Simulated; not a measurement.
# Sn2P2Er, r2SCAN: a self-consistent calculation at fixed positions

Program: an electronic-structure code (development build), plane waves with its own PAW datasets. The cell is a known structure type with other elements put in, then strained and with its atoms displaced. It was generated, and needn't be a real material.

## Input

Lengths are in Å, energies in eV and positions fractional. Keys for the starting density, mixing and convergence are left out.

```yaml
crystal:
  lattice:
    - [2.098803, 3.551627, 0.031554]
    - [-2.099997, 3.552316, 0.067887]
    - [-0.076602, -2.24631, 8.629411]
  atoms:
    - { symbol: Sn, position: [0.022348, 0.988591, 0.997416] }
    - { symbol: Sn, position: [0.561001, 0.586475, 0.737567] }
    - { symbol: P, position: [0.380508, 0.413289, 0.149529] }
    - { symbol: P, position: [0.185349, 0.227116, 0.602603] }
    - { symbol: Er, position: [0.821962, 0.771848, 0.385697] }
kpoints:
  mp_grid: { grid: [5, 5, 2], shift: [0.0, 0.5, 0.5] }
magnetization:
  spin_polarized: false
scf:
  occupations: { method: methfessel_paxton, width: 0.0643 }
  lower_state_search: standard
hamiltonian:
  pseudopotentials: { kind: paw }
  xc: r2scan
basis:
  ecutwfc: 500
```

## Result

- Free energy: -25694.6054 eV per cell, -5138.9211 eV per atom (its zero depends on the PAW datasets)
- Energy extrapolated to zero smearing: -25694.6002 eV per cell
- Valence electrons: 60
- k-points at the start of the run: 25
- Spin: not polarised

Electrons near each atom are the smooth valence density's integral over a sphere (radii in Å: Sn 1.40, P 1.39, Er 1.40). The spheres may overlap, only waves up to 11 Å⁻¹ are summed, and the values aren't ionic charges.

| Atom | Electrons |
|---|---|
| Sn 1 | 12.15 |
| Sn 2 | 12.21 |
| P 3 | 4.45 |
| P 4 | 4.55 |
| Er 5 | 19.91 |

Long-wave Fourier components of the smooth valence density, as its integral over the cell times exp(-iG·r), in electrons:

| h k l | d, Å | Re | Im |
|---|---|---|---|
| 0 0 1 | 8.659 | -4.52 | -1.39 |
| 0 0 2 | 4.330 | 2.39 | 10.2 |
| 0 1 0 | 3.594 | 1.67 | 17.6 |
| 1 0 0 | 3.579 | 6.79 | 12.6 |
| 1 1 -1 | 3.505 | 4.95 | -16.9 |
| 1 0 -1 | 3.483 | -3.34 | -0.59 |
| 0 1 -1 | 3.456 | 0.56 | -3.20 |
| 1 1 0 | 3.450 | -0.02 | 1.91 |
| 0 1 1 | 3.198 | 12.1 | -16.8 |
| 1 0 1 | 3.157 | 8.22 | -21.2 |
| 1 1 -2 | 3.079 | 9.40 | 17.8 |
| 1 1 1 | 2.971 | 32.0 | 7.20 |
| 1 0 -2 | 2.968 | 31.9 | -10.7 |
| 0 1 -2 | 2.927 | 31.4 | -6.27 |

This state isn't known to be the ground state.
